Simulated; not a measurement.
# Hg2Cr4O8, PBE: a self-consistent calculation at fixed positions

Program: an electronic-structure code (development build), plane waves with its own PAW datasets. The cell is strained, with displaced atoms. It was generated, and needn't be a real material.

## Input

Lengths are in Å, energies in eV and positions fractional. Keys for the starting density, mixing and convergence are left out.

```yaml
crystal:
  lattice:
    - [0.186699, 4.218965, 4.237733]
    - [4.340643, 0.056161, 4.368271]
    - [4.479301, 4.488162, -0.082498]
  atoms:
    - { symbol: Hg, position: [0.379858, 0.356467, 0.371561] }
    - { symbol: Hg, position: [0.613111, 0.607058, 0.631313] }
    - { symbol: Cr, position: [0.980214, 0.026204, 0.010648] }
    - { symbol: Cr, position: [0.506751, 0.013803, 0.004296] }
    - { symbol: Cr, position: [0.995605, 0.022241, 0.501574] }
    - { symbol: Cr, position: [0.987628, 0.517638, 0.993318] }
    - { symbol: O, position: [0.263145, 0.187778, 0.252648] }
    - { symbol: O, position: [0.169454, 0.783103, 0.761531] }
    - { symbol: O, position: [0.187079, 0.257237, 0.809917] }
    - { symbol: O, position: [0.774705, 0.175513, 0.789472] }
    - { symbol: O, position: [0.798919, 0.220311, 0.19438] }
    - { symbol: O, position: [0.791882, 0.752841, 0.799276] }
    - { symbol: O, position: [0.244432, 0.825959, 0.161908] }
    - { symbol: O, position: [0.762246, 0.802351, 0.21742] }
kpoints:
  mp_grid: { grid: [4, 4, 4], shift: [0.5, 0.0, 0.0] }
magnetization:
  spin_polarized: true
scf:
  occupations: { method: fermi_dirac }
hamiltonian:
  pseudopotentials: { kind: paw }
  xc: pbe
basis:
  ecutwfc: 420
```

## Result

- Free energy: -45673.7848 eV per cell, -3262.4132 eV per atom (its zero depends on the PAW datasets)
- Energy extrapolated to zero smearing: -45673.7459 eV per cell
- Valence electrons: 144
- k-points at the start of the run: 32
- Spin: collinear
- Total spin moment of the cell: about -5.8 μB

Electrons near each atom are the smooth valence density's integral over a sphere (radii in Å: Hg 1.40, Cr 1.40, O 0.95). The spheres may overlap, only waves up to 11 Å⁻¹ are summed, and the values aren't ionic charges. The spin moments are the program's own, from other spheres that don't overlap.

| Atom | Electrons | Spin moment, μB |
|---|---|---|
| Hg 1 | 18.77 | -0.01 |
| Hg 2 | 18.65 | -0.01 |
| Cr 3 | 15.56 | -1.70 |
| Cr 4 | 14.29 | 2.06 |
| Cr 5 | 13.78 | -2.40 |
| Cr 6 | 14.34 | -2.00 |
| O 7 | 5.79 | -0.01 |
| O 8 | 5.74 | 0.02 |
| O 9 | 5.70 | -0.02 |
| O 10 | 5.81 | 0.01 |
| O 11 | 5.89 | 0.00 |
| O 12 | 5.79 | -0.01 |
| O 13 | 5.71 | 0.01 |
| O 14 | 5.70 | -0.01 |

Long-wave Fourier components of the smooth valence density, as its integral over the cell times exp(-iG·r), in electrons:

| h k l | d, Å | Re | Im |
|---|---|---|---|
| 0 0 1 | 5.185 | 12.0 | 0.16 |
| 1 1 1 | 5.056 | -3.91 | 5.39 |
| 0 1 0 | 4.967 | 10.8 | -5.74 |
| 1 0 0 | 4.771 | 7.52 | 3.13 |
| 1 1 0 | 4.340 | 1.68 | 0.72 |
| 1 0 1 | 4.312 | 2.21 | 8.28 |
| 0 1 1 | 4.307 | -0.20 | -4.25 |
| 1 1 2 | 3.170 | -26.3 | -14.2 |
| 0 1 -1 | 3.138 | 29.3 | 8.03 |
| 1 2 1 | 3.079 | -26.2 | -3.16 |
| 1 0 -1 | 3.036 | 27.5 | -0.79 |
| 2 1 1 | 2.986 | -26.9 | -5.72 |
| 1 -1 0 | 2.938 | 25.9 | -0.72 |
| 1 0 2 | 2.692 | 27.3 | 2.18 |

This state isn't known to be the ground state.
